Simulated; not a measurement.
# WTe2, a composed functional: a self-consistent calculation at fixed positions

Program: an electronic-structure code (development build), plane waves with its own PAW datasets. The cell is a known structure type with other elements put in, at an estimated volume. It was generated, and needn't be a real material.

## Input

Lengths are in Å, energies in eV and positions fractional. Keys for the starting density, mixing and convergence are left out.

```yaml
crystal:
  lattice:
    - [3.77128988, 0.0, 0.0]
    - [-1.88564544, 3.26603294, 0.0]
    - [0.0, 0.0, 6.53430546]
  atoms:
    - { symbol: W, position: [0.0, 0.0, 0.0] }
    - { symbol: Te, position: [0.3333, 0.6667, 0.25] }
    - { symbol: Te, position: [0.6667, 0.3333, 0.75] }
kpoints:
  mp_grid: { grid: [6, 6, 3], shift: [0.0, 0.0, 0.5] }
magnetization:
  spin_polarized: false
scf:
  occupations: { method: fermi_dirac }
  lower_state_search: "off"
hamiltonian:
  pseudopotentials: { kind: paw }
  xc: { exchange: { rpbe: 0.14, pbe: 0.86 }, correlation: pbe }
basis:
  ecutwfc: 420
```

## Result

- Free energy: -24348.3682 eV per cell, -8116.1227 eV per atom (its zero depends on the PAW datasets)
- Energy extrapolated to zero smearing: -24348.3434 eV per cell
- Valence electrons: 46
- k-points at the start of the run: 34
- Spin: not polarised

Electrons near each atom are the smooth valence density's integral over a sphere (radii in Å: W 1.40, Te 1.40). The spheres may overlap, only waves up to 11 Å⁻¹ are summed, and the values aren't ionic charges.

| Atom | Electrons |
|---|---|
| W 1 | 12.40 |
| Te 2 | 14.22 |
| Te 3 | 14.22 |

Long-wave Fourier components of the smooth valence density, as its integral over the cell times exp(-iG·r), in electrons:

| h k l | d, Å | Re | Im |
|---|---|---|---|
| 0 0 1 | 6.534 | 12.0 | 0.00 |
| 0 0 2 | 3.267 | -12.1 | 0.00 |
| 1 -1 0 | 3.266 | -2.02 | 0.00 |
| 0 1 0 | 3.266 | -2.01 | 0.00 |
| 1 0 0 | 3.266 | -2.01 | 0.00 |
| 1 -1 1 | 2.921 | 22.9 | 0.00 |
| 1 -1 -1 | 2.921 | -8.79 | 0.00 |
| 0 1 1 | 2.921 | 22.9 | 0.00 |
| 0 1 -1 | 2.921 | -8.79 | 0.00 |
| 1 0 1 | 2.921 | -8.79 | 0.00 |
| 1 0 -1 | 2.921 | 22.9 | 0.00 |
| 1 -1 2 | 2.310 | 12.1 | 0.00 |
| 1 -1 -2 | 2.310 | 12.2 | 0.00 |
| 0 1 2 | 2.310 | 12.1 | 0.00 |

This state isn't known to be the ground state.
